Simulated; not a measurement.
# Pr2Te2, PBE +U: a self-consistent calculation at fixed positions

Program: an electronic-structure code (development build), plane waves with its own PAW datasets. The cell matches entry 1538170 of the Crystallography Open Database, at 1.033 times its volume per atom.

## Input

Lengths are in Å, energies in eV and positions fractional. Keys for the starting density, mixing and convergence are left out.

```yaml
crystal:
  lattice:
    - [0.0, 3.19295625, 3.19295625]
    - [6.38591249, 0.0, 6.38591249]
    - [3.19295625, 3.19295625, 0.0]
  atoms:
    - { symbol: Pr, position: [0.0, 0.0, 0.0], spin: 2.0 }
    - { symbol: Pr, position: [0.0, 0.5, 0.0], spin: 2.0 }
    - { symbol: Te, position: [0.5, 0.25, 0.5] }
    - { symbol: Te, position: [0.5, 0.75, 0.5] }
kpoints:
  mp_grid: { grid: [5, 3, 5], shift: [0.5, 0.0, 0.5] }
magnetization:
  spin_polarized: true
scf:
  occupations: { method: fermi_dirac }
hamiltonian:
  pseudopotentials: { kind: paw }
  xc: pbe
  hubbard:
    projectors: all-electron-ortho-atomic
    sites: [{ species: Pr, l: f, u_eff: 2.71 }]
basis:
  ecutwfc: 420
```

## Result

- Free energy: -27834.1742 eV per cell, -6958.5436 eV per atom (its zero depends on the PAW datasets)
- Energy extrapolated to zero smearing: -27834.0977 eV per cell
- Valence electrons: 58
- k-points at the start of the run: 38 (the crystal's symmetry wasn't imposed)
- Spin: collinear
- Total spin moment of the cell: about 4.9 μB

Electrons near each atom are the smooth valence density's integral over a sphere (radii in Å: Pr 1.40, Te 1.40). The spheres may overlap, only waves up to 11 Å⁻¹ are summed, and the values aren't ionic charges. The spin moments are the program's own, from other spheres that don't overlap.

| Atom | Electrons | Spin moment, μB |
|---|---|---|
| Pr 1 | 10.45 | 2.34 |
| Pr 2 | 10.45 | 2.34 |
| Te 3 | 14.28 | -0.03 |
| Te 4 | 14.28 | -0.03 |

Long-wave Fourier components of the smooth valence density, as its integral over the cell times exp(-iG·r), in electrons:

| h k l | d, Å | Re | Im |
|---|---|---|---|
| 0 0 1 | 3.687 | -7.68 | 0.00 |
| 1 0 0 | 3.687 | -7.69 | 0.00 |
| 1 2 1 | 3.687 | -7.69 | 0.00 |
| 0 2 0 | 3.687 | -7.69 | 0.00 |
| 1 0 1 | 3.193 | 32.1 | 0.00 |
| 0 2 1 | 3.193 | 32.1 | 0.00 |
| 1 2 0 | 3.193 | 32.1 | 0.00 |
| 1 0 -1 | 2.258 | 20.8 | 0.00 |
| 1 2 2 | 2.258 | 20.8 | 0.00 |
| 2 2 1 | 2.258 | 20.8 | 0.00 |
| 1 -2 0 | 2.258 | 20.8 | 0.00 |
| 0 2 -1 | 2.258 | 20.8 | 0.00 |
| 1 4 1 | 2.258 | 20.9 | 0.00 |
| 2 2 2 | 1.925 | -6.73 | 0.00 |

This state isn't known to be the ground state. An open f shell has many self-consistent states, and a run often ends in a higher one.
